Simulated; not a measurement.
# P3InCo, LDA: a self-consistent calculation at fixed positions

Program: an electronic-structure code (development build), plane waves with its own PAW datasets. The cell is a known structure type with other elements put in, at an estimated volume. It was generated, and needn't be a real material.

## Input

Lengths are in Å, energies in eV and positions fractional. Keys for the starting density, mixing and convergence are left out.

```yaml
crystal:
  lattice:
    - [4.401407, 0.0, 0.0]
    - [0.0, 4.401407, 0.0]
    - [0.0, 0.0, 4.401407]
  atoms:
    - { symbol: P, position: [0.5, 0.5, 0.0] }
    - { symbol: P, position: [0.0, 0.5, 0.5] }
    - { symbol: P, position: [0.5, 0.0, 0.5] }
    - { symbol: In, position: [0.0, 0.0, 0.0] }
    - { symbol: Co, position: [0.5, 0.5, 0.5] }
kpoints:
  mp_grid: { grid: [4, 4, 4], shift: [0.0, 0.0, 0.0] }
magnetization:
  spin_polarized: false
scf:
  occupations: { method: methfessel_paxton, width: 0.0864 }
  lower_state_search: "off"
hamiltonian:
  pseudopotentials: { kind: paw }
  xc: lda
basis:
  ecutwfc: 420
```

## Result

- Free energy: -12695.8237 eV per cell, -2539.1647 eV per atom (its zero depends on the PAW datasets)
- Energy extrapolated to zero smearing: -12695.8251 eV per cell
- Valence electrons: 45
- k-points at the start of the run: 10
- Spin: not polarised

Electrons near each atom are the smooth valence density's integral over a sphere (radii in Å: P 1.39, In 1.40, Co 1.39). The spheres may overlap, only waves up to 11 Å⁻¹ are summed, and the values aren't ionic charges.

| Atom | Electrons |
|---|---|
| P 1 | 4.44 |
| P 2 | 4.44 |
| P 3 | 4.44 |
| In 4 | 11.37 |
| Co 5 | 17.75 |

Long-wave Fourier components of the smooth valence density, as its integral over the cell times exp(-iG·r), in electrons:

| h k l | d, Å | Re | Im |
|---|---|---|---|
| 0 0 1 | 4.401 | -7.91 | 0.00 |
| 0 1 0 | 4.401 | -7.91 | 0.00 |
| 1 0 0 | 4.401 | -7.91 | 0.00 |
| 0 1 1 | 3.112 | 18.8 | 0.00 |
| 0 1 -1 | 3.112 | 18.8 | 0.00 |
| 1 0 1 | 3.112 | 18.8 | 0.00 |
| 1 0 -1 | 3.112 | 18.8 | 0.00 |
| 1 1 0 | 3.112 | 18.8 | 0.00 |
| 1 -1 0 | 3.112 | 18.8 | 0.00 |
| 1 1 1 | 2.541 | -1.89 | 0.00 |
| 1 1 -1 | 2.541 | -1.89 | 0.00 |
| 1 -1 1 | 2.541 | -1.89 | 0.00 |
| 1 -1 -1 | 2.541 | -1.89 | 0.00 |
| 0 0 2 | 2.201 | 17.5 | 0.00 |

This state isn't known to be the ground state.
